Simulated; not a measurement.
# I3Sr4O2, r2SCAN: a self-consistent calculation at fixed positions

Program: an electronic-structure code (development build), plane waves with its own PAW datasets. The cell is a crystal's, with a point defect. It was generated, and needn't be a real material.

## Input

Lengths are in Å, energies in eV and positions fractional. Keys for the starting density, mixing and convergence are left out.

```yaml
crystal:
  lattice:
    - [0.020157, 0.035975, 6.590908]
    - [7.60854, 0.015318, 0.023076]
    - [3.807578, 6.738262, -3.247926]
  atoms:
    - { symbol: I, position: [0.871794, 0.287522, 0.716431] }
    - { symbol: I, position: [0.163096, 0.699311, 0.317] }
    - { symbol: I, position: [0.683396, 0.999832, 0.314391] }
    - { symbol: Sr, position: [0.569949, 0.552695, 0.191997] }
    - { symbol: Sr, position: [0.410766, 0.433679, 0.792981] }
    - { symbol: Sr, position: [0.89285, 0.767343, 0.785708] }
    - { symbol: Sr, position: [0.098563, 0.259277, 0.174977] }
    - { symbol: O, position: [0.267037, 0.490843, 0.989817] }
    - { symbol: O, position: [0.760856, 0.493229, 0.997684] }
kpoints:
  mp_grid: { grid: [3, 3, 3], shift: [0.0, 0.5, 0.5] }
magnetization:
  spin_polarized: false
scf:
  occupations: { method: fermi_dirac }
  lower_state_search: "off"
hamiltonian:
  pseudopotentials: { kind: paw }
  xc: r2scan
basis:
  ecutwfc: 500
```

## Result

- Free energy: -37956.1406 eV per cell, -4217.3490 eV per atom (its zero depends on the PAW datasets)
- Energy extrapolated to zero smearing: -37956.0866 eV per cell
- Valence electrons: 103
- k-points at the start of the run: 14
- Spin: not polarised

Electrons near each atom are the smooth valence density's integral over a sphere (radii in Å: I 1.40, Sr 1.40, O 0.95). The spheres may overlap, only waves up to 11 Å⁻¹ are summed, and the values aren't ionic charges.

| Atom | Electrons |
|---|---|
| I 1 | 15.14 |
| I 2 | 15.15 |
| I 3 | 15.15 |
| Sr 4 | 8.04 |
| Sr 5 | 8.03 |
| Sr 6 | 7.98 |
| Sr 7 | 8.08 |
| O 8 | 5.68 |
| O 9 | 5.65 |

Long-wave Fourier components of the smooth valence density, as its integral over the cell times exp(-iG·r), in electrons:

| h k l | d, Å | Re | Im |
|---|---|---|---|
| 0 0 1 | 6.748 | 7.04 | -11.5 |
| 0 1 1 | 6.639 | -1.72 | -17.4 |
| 0 1 0 | 6.617 | -19.5 | -1.60 |
| 1 0 0 | 5.947 | 10.4 | 11.0 |
| 1 0 -1 | 5.897 | 7.63 | -12.1 |
| 1 1 0 | 4.997 | 11.8 | 12.9 |
| 1 -1 -1 | 4.967 | 7.51 | -11.1 |
| 1 1 1 | 4.036 | 8.60 | -4.13 |
| 1 -1 0 | 4.011 | -8.23 | 16.0 |
| 1 1 -1 | 3.995 | -13.8 | -10.7 |
| 1 -1 -2 | 3.990 | 5.32 | -1.26 |
| 0 1 2 | 3.879 | -24.0 | 9.21 |
| 0 1 -1 | 3.866 | -32.3 | 5.79 |
| 0 2 1 | 3.804 | -9.40 | -9.92 |

This state isn't known to be the ground state.
